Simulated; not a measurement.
# Cu8Cd2Ho2, PBE: a self-consistent calculation at fixed positions

Program: an electronic-structure code (development build), plane waves with its own PAW datasets. The cell is strained, with displaced atoms. It was generated, and needn't be a real material.

## Input

Lengths are in Å, energies in eV and positions fractional. Keys for the starting density, mixing and convergence are left out.

```yaml
crystal:
  lattice:
    - [-3.516272, 6.967529, 3.641983]
    - [3.57231, 0.041449, 3.615124]
    - [3.585684, 3.504433, 0.028075]
  atoms:
    - { symbol: Cu, position: [0.171676, 0.583824, 0.352406] }
    - { symbol: Cu, position: [0.688122, 0.046167, 0.38672] }
    - { symbol: Cu, position: [0.449401, 0.820463, 0.372755] }
    - { symbol: Cu, position: [0.954601, 0.286298, 0.369592] }
    - { symbol: Cu, position: [0.185659, 0.562718, 0.862631] }
    - { symbol: Cu, position: [0.683913, 0.042502, 0.865537] }
    - { symbol: Cu, position: [0.177685, 0.068013, 0.379294] }
    - { symbol: Cu, position: [0.692632, 0.581229, 0.353244] }
    - { symbol: Cd, position: [0.013416, 0.993805, 0.988744] }
    - { symbol: Cd, position: [0.499536, 0.491676, 0.004997] }
    - { symbol: Ho, position: [0.371467, 0.123416, 0.740783] }
    - { symbol: Ho, position: [0.876859, 0.595542, 0.750479] }
kpoints:
  mp_grid: { grid: [3, 4, 5], shift: [0.0, 0.5, 0.5] }
magnetization:
  spin_polarized: false
scf:
  occupations: { method: fermi_dirac }
  lower_state_search: "off"
hamiltonian:
  pseudopotentials: { kind: paw }
  xc: pbe
basis:
  ecutwfc: 420
```

## Result

- Free energy: -92146.1720 eV per cell, -7678.8477 eV per atom (its zero depends on the PAW datasets)
- Energy extrapolated to zero smearing: -92145.4501 eV per cell
- Valence electrons: 234
- k-points at the start of the run: 30
- Spin: not polarised

Electrons near each atom are the smooth valence density's integral over a sphere (radii in Å: Cu 1.40, Cd 1.40, Ho 1.40). The spheres may overlap, only waves up to 11 Å⁻¹ are summed, and the values aren't ionic charges.

| Atom | Electrons |
|---|---|
| Cu 1 | 18.79 |
| Cu 2 | 18.77 |
| Cu 3 | 18.73 |
| Cu 4 | 18.87 |
| Cu 5 | 18.80 |
| Cu 6 | 18.76 |
| Cu 7 | 18.89 |
| Cu 8 | 18.73 |
| Cd 9 | 18.89 |
| Cd 10 | 18.81 |
| Ho 11 | 19.04 |
| Ho 12 | 19.05 |

Long-wave Fourier components of the smooth valence density, as its integral over the cell times exp(-iG·r), in electrons:

| h k l | d, Å | Re | Im |
|---|---|---|---|
| 1 0 0 | 8.189 | 3.68 | -1.27 |
| 0 1 1 | 4.318 | -3.30 | 0.99 |
| 0 1 0 | 4.318 | 4.39 | 3.19 |
| 1 0 1 | 4.222 | -0.32 | -2.31 |
| 1 1 1 | 4.138 | -11.3 | 13.0 |
| 0 0 1 | 4.095 | -14.1 | -14.0 |
| 2 0 0 | 4.095 | -7.10 | -24.3 |
| 1 -1 0 | 4.073 | -11.6 | 15.7 |
| 1 1 0 | 3.608 | -6.63 | -2.89 |
| 1 -1 -1 | 3.565 | -2.29 | 0.90 |
| 2 0 1 | 3.483 | -8.54 | -3.45 |
| 1 0 -1 | 3.280 | -1.86 | -0.54 |
| 2 1 1 | 3.280 | 2.30 | -3.58 |
| 2 -1 0 | 3.216 | -6.74 | 0.96 |

This state isn't known to be the ground state.
